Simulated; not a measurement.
# Ca3OGe, a composed functional: a self-consistent calculation at fixed positions

Program: an electronic-structure code (development build), plane waves with its own PAW datasets. The cell matches entry 8104194 of the Crystallography Open Database, at 0.977 times its volume per atom.

## Input

Lengths are in Å, energies in eV and positions fractional. Keys for the starting density, mixing and convergence are left out.

```yaml
crystal:
  lattice:
    - [4.69197536, 0.0, 0.0]
    - [0.0, 4.69197536, 0.0]
    - [0.0, 0.0, 4.69197536]
  atoms:
    - { symbol: Ca, position: [0.5, 0.5, 0.0] }
    - { symbol: Ca, position: [0.0, 0.5, 0.5] }
    - { symbol: Ca, position: [0.5, 0.0, 0.5] }
    - { symbol: O, position: [0.5, 0.5, 0.5] }
    - { symbol: Ge, position: [0.0, 0.0, 0.0] }
kpoints:
  mp_grid: { grid: [4, 4, 4], shift: [0.5, 0.5, 0.5] }
magnetization:
  spin_polarized: false
scf:
  occupations: { method: fermi_dirac }
  lower_state_search: "off"
hamiltonian:
  pseudopotentials: { kind: paw }
  xc: { exchange: { rpbe: 0.38, pbe: 0.62 }, correlation: pbe }
basis:
  ecutwfc: 420
```

## Result

- Free energy: -10326.0291 eV per cell, -2065.2058 eV per atom (its zero depends on the PAW datasets)
- Energy extrapolated to zero smearing: -10326.0290 eV per cell
- Valence electrons: 50
- k-points at the start of the run: 4
- Spin: not polarised

Electrons near each atom are the smooth valence density's integral over a sphere (radii in Å: Ca 1.40, O 0.95, Ge 1.40). The spheres may overlap, only waves up to 11 Å⁻¹ are summed, and the values aren't ionic charges.

| Atom | Electrons |
|---|---|
| Ca 1 | 8.55 |
| Ca 2 | 8.55 |
| Ca 3 | 8.55 |
| O 4 | 5.70 |
| Ge 5 | 12.86 |

Long-wave Fourier components of the smooth valence density, as its integral over the cell times exp(-iG·r), in electrons:

| h k l | d, Å | Re | Im |
|---|---|---|---|
| 0 0 1 | 4.692 | -0.94 | 0.00 |
| 0 1 0 | 4.692 | -0.94 | 0.00 |
| 1 0 0 | 4.692 | -0.94 | 0.00 |
| 0 1 1 | 3.318 | 9.01 | 0.00 |
| 0 1 -1 | 3.318 | 9.01 | 0.00 |
| 1 0 1 | 3.318 | 9.01 | 0.00 |
| 1 0 -1 | 3.318 | 9.01 | 0.00 |
| 1 1 0 | 3.318 | 9.01 | 0.00 |
| 1 -1 0 | 3.318 | 9.01 | 0.00 |
| 1 1 1 | 2.709 | 20.2 | 0.00 |
| 1 1 -1 | 2.709 | 20.2 | 0.00 |
| 1 -1 1 | 2.709 | 20.2 | 0.00 |
| 1 -1 -1 | 2.709 | 20.2 | 0.00 |
| 0 0 2 | 2.346 | 25.2 | 0.00 |

This state isn't known to be the ground state.
